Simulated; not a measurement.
# SnMn3N, PBE: a self-consistent calculation at fixed positions

Program: an electronic-structure code (development build), plane waves with its own PAW datasets. The cell matches entry 1009050 of the Crystallography Open Database, at 0.988 times its volume per atom.

## Input

Lengths are in Å, energies in eV and positions fractional. Keys for the starting density, mixing and convergence are left out.

```yaml
crystal:
  lattice:
    - [4.043927, 0.0, 0.0]
    - [0.0, 4.043927, 0.0]
    - [0.0, 0.0, 4.043927]
  atoms:
    - { symbol: Sn, position: [0.0, 0.0, 0.0] }
    - { symbol: Mn, position: [0.0, 0.5, 0.5] }
    - { symbol: Mn, position: [0.5, 0.0, 0.5] }
    - { symbol: Mn, position: [0.5, 0.5, 0.0] }
    - { symbol: "N", position: [0.5, 0.5, 0.5] }
kpoints:
  mp_grid: { grid: [5, 5, 5], shift: [0.0, 0.0, 0.0] }
magnetization:
  spin_polarized: false
scf:
  occupations: { method: fermi_dirac }
  lower_state_search: "off"
hamiltonian:
  pseudopotentials: { kind: paw }
  xc: pbe
basis:
  ecutwfc: 420
```

## Result

- Free energy: -18104.4529 eV per cell, -3620.8906 eV per atom (its zero depends on the PAW datasets)
- Energy extrapolated to zero smearing: -18104.3069 eV per cell
- Valence electrons: 64
- k-points at the start of the run: 10
- Spin: not polarised

Electrons near each atom are the smooth valence density's integral over a sphere (radii in Å: Sn 1.40, Mn 1.40, N 1.02). The spheres may overlap, only waves up to 11 Å⁻¹ are summed, and the values aren't ionic charges.

| Atom | Electrons |
|---|---|
| Sn 1 | 12.33 |
| Mn 2 | 14.74 |
| Mn 3 | 14.74 |
| Mn 4 | 14.74 |
| N 5 | 4.98 |

Long-wave Fourier components of the smooth valence density, as its integral over the cell times exp(-iG·r), in electrons:

| h k l | d, Å | Re | Im |
|---|---|---|---|
| 0 0 1 | 4.044 | -5.94 | 0.00 |
| 0 1 0 | 4.044 | -5.94 | 0.00 |
| 1 0 0 | 4.044 | -5.94 | 0.00 |
| 0 1 1 | 2.860 | 0.83 | 0.00 |
| 0 1 -1 | 2.860 | 0.83 | 0.00 |
| 1 0 1 | 2.860 | 0.83 | 0.00 |
| 1 0 -1 | 2.860 | 0.83 | 0.00 |
| 1 1 0 | 2.860 | 0.83 | 0.00 |
| 1 -1 0 | 2.860 | 0.83 | 0.00 |
| 1 1 1 | 2.335 | 29.7 | 0.00 |
| 1 1 -1 | 2.335 | 29.7 | 0.00 |
| 1 -1 1 | 2.335 | 29.7 | 0.00 |
| 1 -1 -1 | 2.335 | 29.7 | 0.00 |
| 0 0 2 | 2.022 | 30.1 | 0.00 |

This state isn't known to be the ground state.
